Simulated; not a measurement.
# Tl3Se3As, r2SCAN with spin-orbit coupling: a self-consistent calculation at fixed positions

Program: an electronic-structure code (development build), plane waves with its own PAW datasets. The cell is strained, with displaced atoms. It was generated, and needn't be a real material.

## Input

Lengths are in Å, energies in eV and positions fractional. Keys for the starting density, mixing and convergence are left out.

```yaml
crystal:
  lattice:
    - [4.979057, 2.869999, 2.307152]
    - [-5.017388, 2.866781, 2.391026]
    - [-0.021952, -5.727565, 2.337973]
  atoms:
    - { symbol: Tl, position: [0.214982, 0.209865, 0.598264] }
    - { symbol: Tl, position: [0.592771, 0.20855, 0.206852] }
    - { symbol: Tl, position: [0.203218, 0.586126, 0.203622] }
    - { symbol: Se, position: [0.659909, 0.657749, 0.038036] }
    - { symbol: Se, position: [0.032178, 0.65257, 0.654799] }
    - { symbol: Se, position: [0.646389, 0.046627, 0.650568] }
    - { symbol: As, position: [0.746752, 0.74388, 0.754163] }
kpoints:
  mp_grid: { grid: [4, 4, 4], shift: [0.0, 0.0, 0.5] }
magnetization:
  noncollinear: true
  spin_orbit: true
scf:
  occupations: { method: fermi_dirac }
hamiltonian:
  pseudopotentials: { kind: paw_fr }
  xc: r2scan
basis:
  ecutwfc: 500
```

## Result

- Free energy: -55563.4692 eV per cell, -7937.6385 eV per atom (its zero depends on the PAW datasets)
- Energy extrapolated to zero smearing: -55563.4369 eV per cell
- Valence electrons: 102
- k-points at the start of the run: 32
- Spin: spinor wavefunctions, with every site's spin moment under 0.01 μB

Electrons near each atom are the smooth valence density's integral over a sphere (radii in Å: Tl 1.40, Se 1.40, As 1.40). The spheres may overlap, only waves up to 11 Å⁻¹ are summed, and the values aren't ionic charges.

| Atom | Electrons |
|---|---|
| Tl 1 | 11.18 |
| Tl 2 | 11.19 |
| Tl 3 | 11.18 |
| Se 4 | 15.19 |
| Se 5 | 15.11 |
| Se 6 | 14.99 |
| As 7 | 14.51 |

Long-wave Fourier components of the smooth valence density, as the integral over the cell of the density times exp(-iG·r), in electrons:

| h k l | d, Å | Re | Im |
|---|---|---|---|
| 0 1 0 | 5.498 | -6.47 | 17.4 |
| 0 0 1 | 5.437 | -4.87 | 18.7 |
| 1 0 0 | 5.421 | -5.96 | 18.8 |
| 1 -1 0 | 4.998 | 0.32 | -2.03 |
| 1 0 -1 | 4.973 | 1.60 | 1.04 |
| 0 1 -1 | 4.970 | 0.33 | 1.65 |
| 1 -1 -1 | 3.705 | 11.2 | -8.96 |
| 1 1 -1 | 3.672 | 10.3 | 9.87 |
| 1 -1 1 | 3.655 | 14.1 | 10.2 |
| 0 1 1 | 3.273 | -24.1 | 21.2 |
| 1 1 0 | 3.259 | -26.2 | 21.1 |
| 1 0 1 | 3.240 | -22.9 | 20.3 |
| 1 -2 0 | 2.985 | -6.77 | -5.45 |
| 0 2 -1 | 2.971 | -8.07 | 4.96 |

This state isn't known to be the ground state.
